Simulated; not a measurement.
# Cl8Pb2Au2, revPBE: a self-consistent calculation at fixed positions

Program: an electronic-structure code (development build), plane waves with its own PAW datasets. The cell is a known structure type with other elements put in, then strained and with its atoms displaced. It was generated, and needn't be a real material.

## Input

Lengths are in Å, energies in eV and positions fractional. Keys for the starting density, mixing and convergence are left out.

```yaml
crystal:
  lattice:
    - [-0.15517, 5.768225, -0.233086]
    - [1.425804, -3.160766, 6.24094]
    - [9.242824, -0.256601, 0.117988]
  atoms:
    - { symbol: Cl, position: [0.34177, 0.049123, 0.150489] }
    - { symbol: Cl, position: [0.804031, 0.971677, 0.349454] }
    - { symbol: Cl, position: [0.690628, 0.984977, 0.845546] }
    - { symbol: Cl, position: [0.21368, 0.019745, 0.650581] }
    - { symbol: Pb, position: [0.71384, 0.472726, 0.775352] }
    - { symbol: Pb, position: [0.272746, 0.494225, 0.270687] }
    - { symbol: Cl, position: [0.140224, 0.374481, 0.91799] }
    - { symbol: Cl, position: [0.305049, 0.622553, 0.567947] }
    - { symbol: Cl, position: [0.876961, 0.6623, 0.051708] }
    - { symbol: Cl, position: [0.698789, 0.341272, 0.437904] }
    - { symbol: Au, position: [0.039787, 0.992473, 0.01466] }
    - { symbol: Au, position: [0.505292, 0.012933, 0.497046] }
kpoints:
  mp_grid: { grid: [4, 3, 2], shift: [0.5, 0.0, 0.0] }
magnetization:
  spin_polarized: false
scf:
  occupations: { method: gaussian, width: 0.1621 }
  lower_state_search: "off"
hamiltonian:
  pseudopotentials: { kind: paw }
  xc: revpbe
basis:
  ecutwfc: 420
```

## Result

- Free energy: -58813.1073 eV per cell, -4901.0923 eV per atom (its zero depends on the PAW datasets)
- Energy extrapolated to zero smearing: -58813.0382 eV per cell
- Valence electrons: 122
- k-points at the start of the run: 12
- Spin: not polarised

Electrons near each atom are the smooth valence density's integral over a sphere (radii in Å: Cl 1.28, Pb 1.40, Au 1.40). The spheres may overlap, only waves up to 11 Å⁻¹ are summed, and the values aren't ionic charges.

| Atom | Electrons |
|---|---|
| Cl 1 | 6.59 |
| Cl 2 | 6.21 |
| Cl 3 | 6.20 |
| Cl 4 | 6.27 |
| Pb 5 | 11.65 |
| Pb 6 | 11.63 |
| Cl 7 | 6.22 |
| Cl 8 | 6.23 |
| Cl 9 | 6.59 |
| Cl 10 | 6.63 |
| Au 11 | 18.54 |
| Au 12 | 18.33 |

Long-wave Fourier components of the smooth valence density, as its integral over the cell times exp(-iG·r), in electrons:

| h k l | d, Å | Re | Im |
|---|---|---|---|
| 0 0 1 | 8.997 | 0.05 | -0.51 |
| 0 1 0 | 6.092 | 19.2 | -3.86 |
| 0 1 1 | 5.671 | 0.83 | -0.01 |
| 1 -1 0 | 5.364 | -0.54 | -5.06 |
| 1 0 0 | 5.048 | -2.48 | -3.52 |
| 1 -1 -1 | 4.902 | 21.0 | -4.67 |
| 0 1 -1 | 4.589 | -1.30 | 5.25 |
| 1 0 1 | 4.523 | 22.1 | -2.51 |
| 0 0 2 | 4.498 | 17.6 | 4.53 |
| 1 -1 1 | 4.361 | 41.5 | -9.78 |
| 1 0 -1 | 4.291 | 45.3 | 0.01 |
| 0 1 2 | 4.084 | 40.3 | -5.48 |
| 1 -1 -2 | 3.696 | 11.5 | -3.07 |
| 1 -2 -1 | 3.475 | 24.2 | 0.55 |

This state isn't known to be the ground state.
